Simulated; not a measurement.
# Te6B6, a composed functional: a self-consistent calculation at fixed positions

Program: an electronic-structure code (development build), plane waves with its own PAW datasets. The cell is a known structure type with other elements put in, at an estimated volume. It was generated, and needn't be a real material.

## Input

Lengths are in Å, energies in eV and positions fractional. Keys for the starting density, mixing and convergence are left out.

```yaml
crystal:
  lattice:
    - [0.0, 3.718733, 0.0]
    - [7.937309, -1.859366, 0.0]
    - [-2.378776, 0.0, -9.237342]
  atoms:
    - { symbol: Te, position: [0.45971, 0.91942, 0.17264] }
    - { symbol: Te, position: [0.54029, 0.08058, 0.82736] }
    - { symbol: Te, position: [0.15659, 0.31318, 0.55126] }
    - { symbol: Te, position: [0.84341, 0.68682, 0.44874] }
    - { symbol: B, position: [0.75885, 0.5177, 0.1994] }
    - { symbol: B, position: [0.24115, 0.4823, 0.8006] }
    - { symbol: B, position: [0.43676, 0.87352, 0.4173] }
    - { symbol: B, position: [0.56324, 0.12648, 0.5827] }
    - { symbol: Te, position: [0.15828, 0.31656, 0.17774] }
    - { symbol: Te, position: [0.84172, 0.68344, 0.82226] }
    - { symbol: B, position: [0.86261, 0.72522, 0.0809] }
    - { symbol: B, position: [0.13739, 0.27478, 0.9191] }
kpoints:
  mp_grid: { grid: [5, 3, 2], shift: [0.0, 0.5, 0.0] }
magnetization:
  spin_polarized: false
scf:
  occupations: { method: methfessel_paxton, width: 0.0234 }
  lower_state_search: "off"
hamiltonian:
  pseudopotentials: { kind: paw }
  xc: { exchange: { rpbe: 0.14, slater: 0.86 }, correlation: lyp }
basis:
  ecutwfc: 420
```

## Result

- Free energy: -41643.3973 eV per cell, -3470.2831 eV per atom (its zero depends on the PAW datasets)
- Energy extrapolated to zero smearing: -41643.3973 eV per cell
- Valence electrons: 114
- k-points at the start of the run: 16
- Spin: not polarised

Electrons near each atom are the smooth valence density's integral over a sphere (radii in Å: Te 1.40, B 1.15). The spheres may overlap, only waves up to 11 Å⁻¹ are summed, and the values aren't ionic charges.

| Atom | Electrons |
|---|---|
| Te 1 | 14.09 |
| Te 2 | 14.09 |
| Te 3 | 14.09 |
| Te 4 | 14.09 |
| B 5 | 2.38 |
| B 6 | 2.38 |
| B 7 | 2.35 |
| B 8 | 2.35 |
| Te 9 | 14.10 |
| Te 10 | 14.10 |
| B 11 | 2.38 |
| B 12 | 2.38 |

Long-wave Fourier components of the smooth valence density, as its integral over the cell times exp(-iG·r), in electrons:

| h k l | d, Å | Re | Im |
|---|---|---|---|
| 0 0 1 | 9.237 | 0.48 | 0.00 |
| 0 1 -1 | 6.801 | 9.40 | 0.00 |
| 0 1 1 | 5.295 | 12.4 | 0.00 |
| 0 0 2 | 4.619 | -8.39 | 0.00 |
| 0 1 -2 | 4.483 | 11.0 | 0.00 |
| 0 2 -1 | 3.911 | -15.2 | 0.00 |
| 0 2 0 | 3.843 | -18.8 | 0.00 |
| 1 0 0 | 3.615 | 2.08 | 0.00 |
| 1 -1 0 | 3.615 | 2.08 | 0.00 |
| 0 1 2 | 3.584 | -25.9 | 0.00 |
| 1 0 -1 | 3.435 | 0.26 | 0.00 |
| 1 -1 1 | 3.435 | 0.26 | 0.00 |
| 0 2 -2 | 3.401 | -44.5 | 0.00 |
| 1 0 1 | 3.301 | -21.8 | 0.00 |

This state isn't known to be the ground state.
